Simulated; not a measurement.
# W2Al2B2, a composed functional: a self-consistent calculation at fixed positions

Program: an electronic-structure code (development build), plane waves with its own PAW datasets. The cell is strained, with displaced atoms. It was generated, and needn't be a real material.

## Input

Lengths are in Å, energies in eV and positions fractional. Keys for the starting density, mixing and convergence are left out.

```yaml
crystal:
  lattice:
    - [3.213773, 0.025575, -0.015407]
    - [1.551345, -6.967889, 0.014917]
    - [0.014928, 0.010092, -3.10058]
  atoms:
    - { symbol: W, position: [0.947087, 0.185424, 0.78103] }
    - { symbol: W, position: [0.089929, 0.827655, 0.257803] }
    - { symbol: Al, position: [0.312275, 0.399852, 0.255281] }
    - { symbol: Al, position: [0.694134, 0.597301, 0.733405] }
    - { symbol: B, position: [0.432863, 0.070346, 0.257384] }
    - { symbol: B, position: [0.52679, 0.938971, 0.738544] }
kpoints:
  mp_grid: { grid: [6, 3, 6], shift: [0.0, 0.5, 0.5] }
magnetization:
  spin_polarized: false
scf:
  occupations: { method: fermi_dirac, width: 0.0897 }
  lower_state_search: "off"
hamiltonian:
  pseudopotentials: { kind: paw }
  xc: { exchange: r2scan, correlation: pbe }
basis:
  ecutwfc: 500
```

## Result

- Free energy: -22185.9334 eV per cell, -3697.6556 eV per atom (its zero depends on the PAW datasets)
- Energy extrapolated to zero smearing: -22185.9178 eV per cell
- Valence electrons: 40
- k-points at the start of the run: 54
- Spin: not polarised

Electrons near each atom are the smooth valence density's integral over a sphere (radii in Å: W 1.40, Al 1.40, B 1.15). The spheres may overlap, only waves up to 11 Å⁻¹ are summed, and the values aren't ionic charges.

| Atom | Electrons |
|---|---|
| W 1 | 12.83 |
| W 2 | 12.74 |
| Al 3 | 2.64 |
| Al 4 | 2.53 |
| B 5 | 3.46 |
| B 6 | 3.38 |

Long-wave Fourier components of the smooth valence density, as its integral over the cell times exp(-iG·r), in electrons:

| h k l | d, Å | Re | Im |
|---|---|---|---|
| 0 1 0 | 6.980 | 11.7 | -0.62 |
| 0 2 0 | 3.490 | -7.92 | 0.77 |
| 1 0 0 | 3.142 | 10.7 | -2.06 |
| 1 1 0 | 3.121 | 8.66 | -2.24 |
| 0 0 1 | 3.100 | 0.85 | -0.14 |
| 0 1 -1 | 2.840 | -10.6 | -1.06 |
| 0 1 1 | 2.827 | 11.0 | -2.12 |
| 1 -1 0 | 2.664 | -1.28 | -0.28 |
| 1 2 0 | 2.625 | -4.39 | 0.43 |
| 0 3 0 | 2.327 | -9.23 | 1.17 |
| 0 2 -1 | 2.325 | -7.26 | -0.41 |
| 0 2 1 | 2.311 | 5.94 | -1.45 |
| 1 0 1 | 2.219 | -3.66 | 0.79 |
| 1 1 1 | 2.208 | 6.31 | -1.75 |

This state isn't known to be the ground state.
